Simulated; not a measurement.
# Ba2Ti2O6, PBE: a self-consistent calculation at fixed positions

Program: an electronic-structure code (development build), plane waves with its own PAW datasets. The cell matches entry 9014645 of the Crystallography Open Database, at 0.967 times its volume per atom.

## Input

Lengths are in Å, energies in eV and positions fractional. Keys for the starting density, mixing and convergence are left out.

```yaml
crystal:
  lattice:
    - [-3.94075685, 2.80505159, 2.81320897]
    - [0.0, -2.80505159, 2.81320897]
    - [-3.94075685, -2.80505159, -2.81320897]
  atoms:
    - { symbol: Ba, position: [0.0, 0.0, 0.0] }
    - { symbol: Ba, position: [0.5, 0.0, 0.5] }
    - { symbol: Ti, position: [0.0062, 0.5124, 0.4938] }
    - { symbol: Ti, position: [0.5062, 0.5124, 0.9938] }
    - { symbol: O, position: [0.2437, 0.4874, 0.7563] }
    - { symbol: O, position: [0.7437, 0.4874, 0.2563] }
    - { symbol: O, position: [0.00262, 0.99184, 0.49738] }
    - { symbol: O, position: [0.50262, 0.99184, 0.99738] }
    - { symbol: O, position: [0.24592, 0.50524, 0.25408] }
    - { symbol: O, position: [0.74592, 0.50524, 0.75408] }
kpoints:
  mp_grid: { grid: [3, 5, 3], shift: [0.5, 0.5, 0.5] }
magnetization:
  spin_polarized: false
scf:
  occupations: { method: fermi_dirac, width: 0.0278 }
hamiltonian:
  pseudopotentials: { kind: paw }
  xc: pbe
basis:
  ecutwfc: 420
```

## Result

- Free energy: -20319.0005 eV per cell, -2031.9000 eV per atom (its zero depends on the PAW datasets)
- Energy extrapolated to zero smearing: -20319.0005 eV per cell
- Valence electrons: 80
- k-points at the start of the run: 16
- Spin: not polarised

Electrons near each atom are the smooth valence density's integral over a sphere (radii in Å: Ba 1.40, Ti 1.40, O 0.95). The spheres may overlap, only waves up to 11 Å⁻¹ are summed, and the values aren't ionic charges.

| Atom | Electrons |
|---|---|
| Ba 1 | 7.47 |
| Ba 2 | 7.47 |
| Ti 3 | 11.92 |
| Ti 4 | 11.92 |
| O 5 | 5.73 |
| O 6 | 5.73 |
| O 7 | 5.73 |
| O 8 | 5.73 |
| O 9 | 5.73 |
| O 10 | 5.73 |

Long-wave Fourier components of the smooth valence density, as its integral over the cell times exp(-iG·r), in electrons:

| h k l | d, Å | Re | Im |
|---|---|---|---|
| 0 1 0 | 3.973 | -17.0 | 1.42 |
| 1 0 -1 | 3.973 | -17.0 | 1.42 |
| 1 0 1 | 3.941 | -17.0 | 0.00 |
| 1 1 -1 | 2.813 | 10.7 | -1.13 |
| 1 -1 -1 | 2.805 | 11.0 | 0.00 |
| 0 0 2 | 2.798 | 10.9 | 2.50 |
| 1 1 1 | 2.798 | 10.9 | -2.50 |
| 1 -1 1 | 2.798 | 10.9 | 2.50 |
| 2 0 0 | 2.798 | 10.9 | -2.50 |
| 0 1 -2 | 2.290 | 13.9 | 3.20 |
| 2 1 0 | 2.290 | 13.9 | 3.20 |
| 0 1 2 | 2.285 | 13.8 | 0.00 |
| 2 -1 0 | 2.285 | 13.8 | 0.00 |
| 0 2 0 | 1.986 | 29.1 | -0.26 |

This state isn't known to be the ground state.
